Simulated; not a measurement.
# P6Cd4Br2, a composed functional: a self-consistent calculation at fixed positions

Program: an electronic-structure code (development build), plane waves with its own PAW datasets. The cell is a crystal's, with a point defect. It was generated, and needn't be a real material.

## Input

Lengths are in Å, energies in eV and positions fractional. Keys for the starting density, mixing and convergence are left out.

```yaml
crystal:
  lattice:
    - [4.132142, 4.676557, -0.013613]
    - [4.130202, -4.674833, -0.12724]
    - [1.507279, -0.092392, -7.472532]
  atoms:
    - { symbol: P, position: [0.141693, 0.843843, 0.987733] }
    - { symbol: Cd, position: [0.836474, 0.124864, 0.504683] }
    - { symbol: Cd, position: [0.645995, 0.36711, 0.93118] }
    - { symbol: Cd, position: [0.354602, 0.640005, 0.42262] }
    - { symbol: P, position: [0.157981, 0.103165, 0.693914] }
    - { symbol: P, position: [0.096451, 0.158381, 0.186108] }
    - { symbol: P, position: [0.045168, 0.456796, 0.985295] }
    - { symbol: P, position: [0.447758, 0.039029, 0.486082] }
    - { symbol: P, position: [0.422238, 0.328153, 0.214264] }
    - { symbol: Cd, position: [0.351131, 0.42614, 0.717025] }
    - { symbol: Br, position: [0.634643, 0.903585, 0.925013] }
    - { symbol: Br, position: [0.867733, 0.59615, 0.434502] }
kpoints:
  mp_grid: { grid: [3, 3, 3], shift: [0.0, 0.5, 0.0] }
magnetization:
  spin_polarized: false
scf:
  occupations: { method: methfessel_paxton, width: 0.1651 }
  lower_state_search: "off"
hamiltonian:
  pseudopotentials: { kind: paw }
  xc: { exchange: r2scan, correlation: pbe }
basis:
  ecutwfc: 500
```

## Result

- Free energy: -43209.4206 eV per cell, -3600.7850 eV per atom (its zero depends on the PAW datasets)
- Energy extrapolated to zero smearing: -43209.4198 eV per cell
- Valence electrons: 124
- k-points at the start of the run: 14
- Spin: not polarised

Electrons near each atom are the smooth valence density's integral over a sphere (radii in Å: P 1.39, Cd 1.40, Br 1.40). The spheres may overlap, only waves up to 11 Å⁻¹ are summed, and the values aren't ionic charges.

| Atom | Electrons |
|---|---|
| P 1 | 4.07 |
| Cd 2 | 18.70 |
| Cd 3 | 18.82 |
| Cd 4 | 18.74 |
| P 5 | 4.58 |
| P 6 | 4.51 |
| P 7 | 4.50 |
| P 8 | 4.45 |
| P 9 | 4.54 |
| Cd 10 | 19.08 |
| Br 11 | 6.03 |
| Br 12 | 6.08 |

Long-wave Fourier components of the smooth valence density, as its integral over the cell times exp(-iG·r), in electrons:

| h k l | d, Å | Re | Im |
|---|---|---|---|
| 0 0 1 | 7.444 | -16.7 | 14.4 |
| 1 0 0 | 6.126 | -18.7 | -3.14 |
| 0 1 0 | 6.093 | -21.2 | -21.3 |
| 0 1 1 | 5.189 | 7.85 | -16.6 |
| 1 0 1 | 5.112 | -4.33 | 0.58 |
| 1 -1 0 | 4.675 | 5.31 | 18.8 |
| 1 0 -1 | 4.423 | -5.18 | 18.4 |
| 0 1 -1 | 4.351 | -21.8 | 0.97 |
| 1 1 0 | 4.036 | 37.6 | 15.9 |
| 1 -1 -1 | 4.003 | -1.61 | -47.6 |
| 1 1 1 | 3.917 | -25.1 | -3.67 |
| 1 -1 1 | 3.916 | 3.94 | -23.8 |
| 0 0 2 | 3.722 | 26.2 | 19.9 |
| 0 1 2 | 3.462 | -0.19 | -9.26 |

This state isn't known to be the ground state.
